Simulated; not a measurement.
# Cr4Zr2, PBE: a self-consistent calculation at fixed positions

Program: an electronic-structure code (development build), plane waves with its own PAW datasets. The cell is a crystal's, with a point defect. It was generated, and needn't be a real material.

## Input

Lengths are in Å, energies in eV and positions fractional. Keys for the starting density, mixing and convergence are left out.

```yaml
crystal:
  lattice:
    - [-0.101146, 3.510608, 3.557533]
    - [3.449582, -0.098672, 3.55506]
    - [3.520055, 3.578607, -0.169145]
  atoms:
    - { symbol: Cr, position: [0.003196, 0.002929, 0.004918] }
    - { symbol: Zr, position: [0.262723, 0.241205, 0.251637] }
    - { symbol: Cr, position: [0.599359, 0.628095, 0.640942] }
    - { symbol: Cr, position: [0.116109, 0.631119, 0.647553] }
    - { symbol: Zr, position: [0.625576, 0.614906, 0.135784] }
    - { symbol: Cr, position: [0.63947, 0.121411, 0.619173] }
kpoints:
  mp_grid: { grid: [4, 4, 4], shift: [0.0, 0.0, 0.5] }
magnetization:
  spin_polarized: true
scf:
  occupations: { method: fermi_dirac, width: 0.0189 }
hamiltonian:
  pseudopotentials: { kind: paw }
  xc: pbe
basis:
  ecutwfc: 420
```

## Result

- Free energy: -21876.2555 eV per cell, -3646.0426 eV per atom (its zero depends on the PAW datasets)
- Energy extrapolated to zero smearing: -21876.2518 eV per cell
- Valence electrons: 80
- k-points at the start of the run: 32
- Spin: collinear
- Total spin moment of the cell: about 0.7 μB

Electrons near each atom are the smooth valence density's integral over a sphere (radii in Å: Cr 1.40, Zr 1.40). The spheres may overlap, only waves up to 11 Å⁻¹ are summed, and the values aren't ionic charges. The spin moments are the program's own, from other spheres that don't overlap.

| Atom | Electrons | Spin moment, μB |
|---|---|---|
| Cr 1 | 13.17 | 2.00 |
| Zr 2 | 10.16 | -0.14 |
| Cr 3 | 13.83 | -0.07 |
| Cr 4 | 13.73 | -0.41 |
| Zr 5 | 10.69 | -0.04 |
| Cr 6 | 13.73 | -0.44 |

Long-wave Fourier components of the smooth valence density, as the integral over the cell of the density times exp(-iG·r), in electrons:

| h k l | d, Å | Re | Im |
|---|---|---|---|
| 0 0 1 | 4.260 | -5.63 | 10.7 |
| 1 0 0 | 4.158 | -3.13 | 5.19 |
| 0 1 0 | 4.151 | -1.77 | 5.67 |
| 1 1 1 | 4.003 | -3.68 | -4.66 |
| 1 1 0 | 3.635 | 5.77 | 3.09 |
| 1 0 1 | 3.591 | 4.82 | -3.16 |
| 0 1 1 | 3.532 | -0.41 | -3.87 |
| 0 1 -1 | 2.616 | 16.9 | 1.46 |
| 1 0 -1 | 2.596 | 16.6 | -1.09 |
| 1 -1 0 | 2.531 | 9.39 | 0.68 |
| 1 1 2 | 2.505 | 16.0 | -2.33 |
| 2 1 1 | 2.497 | 9.34 | -3.40 |
| 1 2 1 | 2.474 | 9.00 | -1.80 |
| 1 1 -1 | 2.241 | 14.6 | -12.6 |

This state isn't known to be the ground state.
